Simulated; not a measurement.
# Si2Ru2Pr, r2SCAN: a self-consistent calculation at fixed positions

Program: an electronic-structure code (development build), plane waves with its own PAW datasets. The cell is a known structure type with other elements put in, at an estimated volume. It was generated, and needn't be a real material.

## Input

Lengths are in Å, energies in eV and positions fractional. Keys for the starting density, mixing and convergence are left out.

```yaml
crystal:
  lattice:
    - [0.0, 4.018166, 0.0]
    - [4.018166, 0.0, 0.0]
    - [2.009083, 2.009083, -4.974427]
  atoms:
    - { symbol: Si, position: [0.375, 0.375, 0.25] }
    - { symbol: Si, position: [0.625, 0.625, 0.75] }
    - { symbol: Ru, position: [0.75, 0.25, 0.5] }
    - { symbol: Ru, position: [0.25, 0.75, 0.5] }
    - { symbol: Pr, position: [0.0, 0.0, 0.0] }
kpoints:
  mp_grid: { grid: [5, 5, 4], shift: [0.0, 0.0, 0.5] }
magnetization:
  spin_polarized: false
scf:
  occupations: { method: fermi_dirac }
  lower_state_search: standard
hamiltonian:
  pseudopotentials: { kind: paw }
  xc: r2scan
basis:
  ecutwfc: 500
```

## Result

- Free energy: -20011.5314 eV per cell, -4002.3063 eV per atom (its zero depends on the PAW datasets)
- Energy extrapolated to zero smearing: -20011.3785 eV per cell
- Valence electrons: 53
- k-points at the start of the run: 30
- Spin: not polarised

Electrons near each atom are the smooth valence density's integral over a sphere (radii in Å: Si 1.40, Ru 1.40, Pr 1.40). The spheres may overlap, only waves up to 11 Å⁻¹ are summed, and the values aren't ionic charges.

| Atom | Electrons |
|---|---|
| Si 1 | 4.11 |
| Si 2 | 4.11 |
| Ru 3 | 15.59 |
| Ru 4 | 15.59 |
| Pr 5 | 10.46 |

Long-wave Fourier components of the smooth valence density, as its integral over the cell times exp(-iG·r), in electrons:

| h k l | d, Å | Re | Im |
|---|---|---|---|
| 0 0 1 | 4.974 | -17.3 | 0.00 |
| 0 1 0 | 3.726 | 4.76 | 0.00 |
| 0 1 1 | 3.726 | 4.76 | 0.00 |
| 1 0 0 | 3.726 | 4.76 | 0.00 |
| 1 0 1 | 3.726 | 4.76 | 0.00 |
| 1 1 1 | 2.841 | -11.5 | 0.00 |
| 1 -1 0 | 2.841 | -11.5 | 0.00 |
| 0 1 2 | 2.558 | 5.15 | 0.00 |
| 0 1 -1 | 2.558 | 5.15 | 0.00 |
| 1 0 2 | 2.558 | 5.15 | 0.00 |
| 1 0 -1 | 2.558 | 5.15 | 0.00 |
| 0 0 2 | 2.487 | 18.5 | 0.00 |
| 1 1 0 | 2.467 | 19.6 | 0.00 |
| 1 1 2 | 2.467 | 19.6 | 0.00 |

This state isn't known to be the ground state.
